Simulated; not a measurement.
# Ag2Ga2Se4, PBE: a self-consistent calculation at fixed positions

Program: an electronic-structure code (development build), plane waves with its own PAW datasets. The cell is strained, with displaced atoms. It was generated, and needn't be a real material.

## Input

Lengths are in Å, energies in eV and positions fractional. Keys for the starting density, mixing and convergence are left out.

```yaml
crystal:
  lattice:
    - [-0.136373, 5.966749, 0.0714]
    - [5.581767, -0.136373, 0.096619]
    - [2.6347, 2.850159, -5.162302]
  atoms:
    - { symbol: Ag, position: [0.989723, 0.987431, 0.986368] }
    - { symbol: Ag, position: [0.758709, 0.256504, 0.496655] }
    - { symbol: Ga, position: [0.482676, 0.499123, 0.008016] }
    - { symbol: Ga, position: [0.243249, 0.745098, 0.519938] }
    - { symbol: Se, position: [0.400343, 0.388193, 0.734193] }
    - { symbol: Se, position: [0.650022, 0.117294, 0.213097] }
    - { symbol: Se, position: [0.866859, 0.8688, 0.727905] }
    - { symbol: Se, position: [0.126639, 0.576702, 0.268614] }
kpoints:
  mp_grid: { grid: [4, 4, 4], shift: [0.5, 0.5, 0.0] }
magnetization:
  spin_polarized: false
scf:
  occupations: { method: fermi_dirac }
  lower_state_search: "off"
hamiltonian:
  pseudopotentials: { kind: paw }
  xc: pbe
basis:
  ecutwfc: 420
```

## Result

- Free energy: -44624.6007 eV per cell, -5578.0751 eV per atom (its zero depends on the PAW datasets)
- Energy extrapolated to zero smearing: -44624.6000 eV per cell
- Valence electrons: 128
- k-points at the start of the run: 32
- Spin: not polarised

Electrons near each atom are the smooth valence density's integral over a sphere (radii in Å: Ag 1.40, Ga 1.40, Se 1.40). The spheres may overlap, only waves up to 11 Å⁻¹ are summed, and the values aren't ionic charges.

| Atom | Electrons |
|---|---|
| Ag 1 | 18.35 |
| Ag 2 | 18.51 |
| Ga 3 | 12.31 |
| Ga 4 | 12.10 |
| Se 5 | 15.30 |
| Se 6 | 15.29 |
| Se 7 | 15.35 |
| Se 8 | 15.40 |

Long-wave Fourier components of the smooth valence density, as the integral over the cell of the density times exp(-iG·r), in electrons:

| h k l | d, Å | Re | Im |
|---|---|---|---|
| 0 0 1 | 5.243 | -1.69 | 2.12 |
| 1 0 0 | 5.239 | 6.20 | 8.53 |
| 1 0 1 | 5.125 | 1.19 | -3.96 |
| 0 1 0 | 4.995 | 0.93 | -5.55 |
| 0 1 1 | 4.853 | 3.85 | 5.84 |
| 1 -1 0 | 4.172 | 0.83 | 6.73 |
| 1 1 1 | 3.977 | -0.14 | 8.38 |
| 1 -1 1 | 3.278 | 48.1 | 45.3 |
| 1 -1 -1 | 3.252 | 34.7 | -43.4 |
| 1 1 0 | 3.235 | 44.7 | 47.1 |
| 1 1 2 | 3.107 | 51.5 | -41.2 |
| 1 0 -1 | 3.049 | -0.34 | -0.17 |
| 0 1 -1 | 3.009 | 11.6 | -0.32 |
| 1 0 2 | 2.982 | 8.16 | 9.20 |

This state isn't known to be the ground state.
